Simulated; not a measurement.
# F6La2, PBE: a self-consistent calculation at fixed positions

Program: an electronic-structure code (development build), plane waves with its own PAW datasets. The cell is a known structure type with other elements put in, at an estimated volume. It was generated, and needn't be a real material.

## Input

Lengths are in Å, energies in eV and positions fractional. Keys for the starting density, mixing and convergence are left out.

```yaml
crystal:
  lattice:
    - [2.657425, -5.135473, 0.0]
    - [2.657425, -1.880173, -4.778917]
    - [6.290854, 0.0, 0.0]
  atoms:
    - { symbol: F, position: [0.38, 0.75, 0.75] }
    - { symbol: F, position: [0.12, 0.38, 0.75] }
    - { symbol: F, position: [0.75, 0.12, 0.75] }
    - { symbol: F, position: [0.62, 0.25, 0.25] }
    - { symbol: F, position: [0.88, 0.62, 0.25] }
    - { symbol: F, position: [0.25, 0.88, 0.25] }
    - { symbol: La, position: [0.0, 0.0, 0.0] }
    - { symbol: La, position: [0.5, 0.5, 0.5] }
kpoints:
  mp_grid: { grid: [4, 4, 4], shift: [0.0, 0.0, 0.0] }
magnetization:
  spin_polarized: false
scf:
  occupations: { method: fermi_dirac, width: 0.018 }
  lower_state_search: "off"
hamiltonian:
  pseudopotentials: { kind: paw }
  xc: pbe
basis:
  ecutwfc: 420
```

## Result

- Free energy: -17365.5688 eV per cell, -2170.6961 eV per atom (its zero depends on the PAW datasets)
- Energy extrapolated to zero smearing: -17365.5688 eV per cell
- Valence electrons: 64
- k-points at the start of the run: 13
- Spin: not polarised

Electrons near each atom are the smooth valence density's integral over a sphere (radii in Å: F 0.96, La 1.40). The spheres may overlap, only waves up to 11 Å⁻¹ are summed, and the values aren't ionic charges.

| Atom | Electrons |
|---|---|
| F 1 | 6.75 |
| F 2 | 6.75 |
| F 3 | 6.75 |
| F 4 | 6.75 |
| F 5 | 6.75 |
| F 6 | 6.75 |
| La 7 | 8.36 |
| La 8 | 8.36 |

Long-wave Fourier components of the smooth valence density, as its integral over the cell times exp(-iG·r), in electrons:

| h k l | d, Å | Re | Im |
|---|---|---|---|
| 1 0 1 | 4.244 | 17.1 | 0.00 |
| 0 1 1 | 4.244 | 17.1 | 0.00 |
| 1 1 0 | 4.244 | 17.1 | 0.00 |
| 0 1 -1 | 3.125 | 4.57 | 0.00 |
| 1 0 -1 | 3.125 | 4.57 | 0.00 |
| 1 1 2 | 3.125 | 4.57 | 0.00 |
| 1 -1 0 | 2.891 | -7.76 | 0.00 |
| 2 1 1 | 2.891 | -7.76 | 0.00 |
| 1 2 1 | 2.891 | -7.76 | 0.00 |
| 0 0 2 | 2.666 | -24.3 | 0.00 |
| 2 1 2 | 2.542 | 24.5 | 0.00 |
| 1 2 0 | 2.542 | 24.5 | 0.00 |
| 1 2 2 | 2.542 | -24.5 | 0.00 |
| 1 -1 1 | 2.542 | -24.5 | 0.00 |

This state isn't known to be the ground state.
